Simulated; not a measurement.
# Zr8Nb4, PBE: a self-consistent calculation at fixed positions

Program: an electronic-structure code (development build), plane waves with its own PAW datasets. The cell is a known structure type with other elements put in, at an estimated volume. It was generated, and needn't be a real material.

## Input

Lengths are in Å, energies in eV and positions fractional. Keys for the starting density, mixing and convergence are left out.

```yaml
crystal:
  lattice:
    - [5.357136, 0.0, 0.0]
    - [-2.678568, 4.639419, 0.0]
    - [0.0, 0.0, 8.695028]
  atoms:
    - { symbol: Zr, position: [0.833, 0.666, 0.25] }
    - { symbol: Zr, position: [0.167, 0.833, 0.75] }
    - { symbol: Zr, position: [0.334, 0.167, 0.25] }
    - { symbol: Zr, position: [0.167, 0.334, 0.75] }
    - { symbol: Zr, position: [0.833, 0.167, 0.25] }
    - { symbol: Zr, position: [0.666, 0.833, 0.75] }
    - { symbol: Zr, position: [0.0, 0.0, 0.0] }
    - { symbol: Zr, position: [0.0, 0.0, 0.5] }
    - { symbol: Nb, position: [0.3333, 0.6667, 0.0625] }
    - { symbol: Nb, position: [0.6666, 0.3333, 0.5625] }
    - { symbol: Nb, position: [0.3333, 0.6667, 0.4375] }
    - { symbol: Nb, position: [0.6667, 0.3334, 0.9375] }
kpoints:
  mp_grid: { grid: [4, 4, 2], shift: [0.0, 0.0, 0.5] }
magnetization:
  spin_polarized: false
scf:
  occupations: { method: fermi_dirac }
  lower_state_search: "off"
hamiltonian:
  pseudopotentials: { kind: paw }
  xc: pbe
basis:
  ecutwfc: 420
```

## Result

- Free energy: -51671.8337 eV per cell, -4305.9861 eV per atom (its zero depends on the PAW datasets)
- Energy extrapolated to zero smearing: -51671.6035 eV per cell
- Valence electrons: 148
- k-points at the start of the run: 10
- Spin: not polarised

Electrons near each atom are the smooth valence density's integral over a sphere (radii in Å: Zr 1.40, Nb 1.40). The spheres may overlap, only waves up to 11 Å⁻¹ are summed, and the values aren't ionic charges.

| Atom | Electrons |
|---|---|
| Zr 1 | 10.77 |
| Zr 2 | 10.77 |
| Zr 3 | 10.77 |
| Zr 4 | 10.77 |
| Zr 5 | 10.77 |
| Zr 6 | 10.77 |
| Zr 7 | 10.76 |
| Zr 8 | 10.76 |
| Nb 9 | 11.27 |
| Nb 10 | 11.27 |
| Nb 11 | 11.27 |
| Nb 12 | 11.27 |

Long-wave Fourier components of the smooth valence density, as its integral over the cell times exp(-iG·r), in electrons:

| h k l | d, Å | Re | Im |
|---|---|---|---|
| 0 1 0 | 4.639 | 6.79 | 0.00 |
| 1 0 0 | 4.639 | 6.79 | 0.00 |
| 1 -1 0 | 4.639 | 6.78 | -0.01 |
| 0 0 2 | 4.348 | -7.29 | 0.00 |
| 0 1 1 | 4.093 | -2.13 | 0.00 |
| 0 1 -1 | 4.093 | 2.12 | 0.00 |
| 1 0 1 | 4.093 | 2.13 | 0.00 |
| 1 0 -1 | 4.093 | -2.12 | 0.00 |
| 1 -1 1 | 4.093 | -2.12 | 0.00 |
| 1 -1 -1 | 4.093 | 2.12 | 0.00 |
| 0 1 2 | 3.172 | -3.77 | 0.00 |
| 0 1 -2 | 3.172 | -3.77 | 0.00 |
| 1 0 2 | 3.172 | -3.77 | 0.00 |
| 1 0 -2 | 3.172 | -3.77 | 0.00 |

This state isn't known to be the ground state.
